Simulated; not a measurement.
# Cs2Y2Zn2Te6, r2SCAN: a self-consistent calculation at fixed positions

Program: an electronic-structure code (development build), plane waves with its own PAW datasets. The cell is a slab in vacuum. It was generated, and needn't be a real material.

## Input

Lengths are in Å, energies in eV and positions fractional. Keys for the starting density, mixing and convergence are left out.

```yaml
crystal:
  lattice:
    - [8.387617, 0.0, 0.0]
    - [-0.189034, 11.060904, 0.0]
    - [0.0, 0.0, 13.473575]
  atoms:
    - { symbol: Cs, position: [0.603187, 0.743339, 0.177859] }
    - { symbol: Cs, position: [0.508082, 0.261468, 0.043085] }
    - { symbol: "Y", position: [0.138296, 0.979306, 0.235305] }
    - { symbol: "Y", position: [0.153416, 0.494721, 0.238973] }
    - { symbol: Zn, position: [0.134789, 0.752316, 0.086037] }
    - { symbol: Zn, position: [0.967075, 0.249894, 0.115722] }
    - { symbol: Te, position: [0.276448, 0.943319, 0.075041] }
    - { symbol: Te, position: [0.810649, 0.465903, 0.130987] }
    - { symbol: Te, position: [0.852531, 0.055782, 0.159218] }
    - { symbol: Te, position: [0.275205, 0.537218, 0.05732] }
    - { symbol: Te, position: [0.991126, 0.732635, 0.289383] }
    - { symbol: Te, position: [0.236292, 0.203552, 0.245984] }
kpoints:
  mp_grid: { grid: [2, 2, 1], shift: [0.5, 0.5, 0.0] }
magnetization:
  spin_polarized: false
scf:
  occupations: { method: fermi_dirac }
  lower_state_search: "off"
hamiltonian:
  pseudopotentials: { kind: paw }
  xc: r2scan
basis:
  ecutwfc: 500
```

## Result

- Free energy: -67719.0822 eV per cell, -5643.2568 eV per atom (its zero depends on the PAW datasets)
- Energy extrapolated to zero smearing: -67719.0820 eV per cell
- Valence electrons: 160
- k-points at the start of the run: 2
- Spin: not polarised

Electrons near each atom are the smooth valence density's integral over a sphere (radii in Å: Cs 1.40, Y 1.40, Zn 1.40, Te 1.40). The spheres may overlap, only waves up to 11 Å⁻¹ are summed, and the values aren't ionic charges.

| Atom | Electrons |
|---|---|
| Cs 1 | 6.69 |
| Cs 2 | 6.68 |
| Y 3 | 9.24 |
| Y 4 | 8.79 |
| Zn 5 | 11.13 |
| Zn 6 | 11.13 |
| Te 7 | 14.40 |
| Te 8 | 14.10 |
| Te 9 | 14.29 |
| Te 10 | 14.24 |
| Te 11 | 14.16 |
| Te 12 | 14.28 |

Long-wave Fourier components of the smooth valence density, as its integral over the cell times exp(-iG·r), in electrons:

| h k l | d, Å | Re | Im |
|---|---|---|---|
| 0 0 1 | 13.474 | 76.3 | -112 |
| 0 1 0 | 11.061 | 0.88 | 1.88 |
| 0 1 1 | 8.549 | -2.51 | -8.32 |
| 0 1 -1 | 8.549 | -4.18 | 1.15 |
| 1 0 0 | 8.386 | 42.7 | -33.9 |
| 1 0 1 | 7.120 | -12.1 | -55.5 |
| 1 0 -1 | 7.120 | 25.2 | 24.1 |
| 1 -1 0 | 6.738 | -4.75 | -11.9 |
| 0 0 2 | 6.737 | -24.6 | -75.0 |
| 1 1 0 | 6.628 | 11.0 | 0.35 |
| 1 -1 1 | 6.027 | -24.5 | -2.71 |
| 1 -1 -1 | 6.027 | -7.87 | 7.73 |
| 1 1 1 | 5.948 | 17.8 | -6.95 |
| 1 1 -1 | 5.948 | 22.7 | -7.03 |

This state isn't known to be the ground state.
